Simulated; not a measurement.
# SeS3Cl4Nb2, r2SCAN: a self-consistent calculation at fixed positions

Program: an electronic-structure code (development build), plane waves with its own PAW datasets. The cell is a crystal's, with a point defect. It was generated, and needn't be a real material.

## Input

Lengths are in Å, energies in eV and positions fractional. Keys for the starting density, mixing and convergence are left out.

```yaml
crystal:
  lattice:
    - [-0.818321, -0.066274, 6.146047]
    - [-0.377933, -5.532807, 3.135673]
    - [5.8582, -0.068552, 3.007099]
  atoms:
    - { symbol: Se, position: [0.854289, 0.010245, 0.335398] }
    - { symbol: S, position: [0.12596, 0.99967, 0.667254] }
    - { symbol: Cl, position: [0.433071, 0.58627, 0.239593] }
    - { symbol: Cl, position: [0.983424, 0.592511, 0.77216] }
    - { symbol: Cl, position: [0.578832, 0.398598, 0.775254] }
    - { symbol: Cl, position: [0.013857, 0.400621, 0.233376] }
    - { symbol: Nb, position: [0.1331, 0.73124, 0.001019] }
    - { symbol: Nb, position: [0.881401, 0.253323, 0.998754] }
    - { symbol: S, position: [0.634952, 0.988825, 0.147821] }
    - { symbol: S, position: [0.359302, 0.005277, 0.847376] }
kpoints:
  mp_grid: { grid: [4, 4, 3], shift: [0.0, 0.5, 0.0] }
magnetization:
  spin_polarized: false
scf:
  occupations: { method: fermi_dirac, width: 0.0817 }
  lower_state_search: "off"
hamiltonian:
  pseudopotentials: { kind: paw }
  xc: r2scan
total_charge: -2
basis:
  ecutwfc: 500
```

## Result

- Free energy: -21650.4387 eV per cell, -2165.0439 eV per atom (its zero depends on the PAW datasets)
- Energy extrapolated to zero smearing: -21650.4074 eV per cell
- Valence electrons: 90
- k-points at the start of the run: 24
- Spin: not polarised

Electrons near each atom are the smooth valence density's integral over a sphere (radii in Å: Se 1.40, S 1.32, Cl 1.28, Nb 1.40). The spheres may overlap, only waves up to 11 Å⁻¹ are summed, and the values aren't ionic charges.

| Atom | Electrons |
|---|---|
| Se 1 | 15.44 |
| S 2 | 5.57 |
| Cl 3 | 6.35 |
| Cl 4 | 6.37 |
| Cl 5 | 6.37 |
| Cl 6 | 6.38 |
| Nb 7 | 11.48 |
| Nb 8 | 11.60 |
| S 9 | 5.52 |
| S 10 | 5.53 |

Long-wave Fourier components of the smooth valence density, as its integral over the cell times exp(-iG·r), in electrons:

| h k l | d, Å | Re | Im |
|---|---|---|---|
| 0 0 1 | 6.203 | 20.4 | -8.08 |
| 0 1 0 | 5.498 | 8.00 | -1.43 |
| 1 1 0 | 5.191 | 20.7 | 6.79 |
| 1 0 0 | 5.126 | 20.9 | 7.41 |
| 1 1 1 | 4.758 | 13.4 | -8.60 |
| 1 0 1 | 4.664 | 16.1 | -8.37 |
| 0 1 1 | 4.144 | -7.22 | -7.12 |
| 0 1 -1 | 4.086 | -6.43 | 7.56 |
| 1 1 -1 | 3.492 | -5.80 | 1.47 |
| 1 0 -1 | 3.490 | -5.63 | 0.14 |
| 1 2 0 | 3.126 | -7.41 | 4.99 |
| 1 1 2 | 3.112 | -1.01 | 2.70 |
| 0 0 2 | 3.102 | -8.68 | 8.24 |
| 1 -1 0 | 3.084 | -7.42 | 7.99 |

This state isn't known to be the ground state.
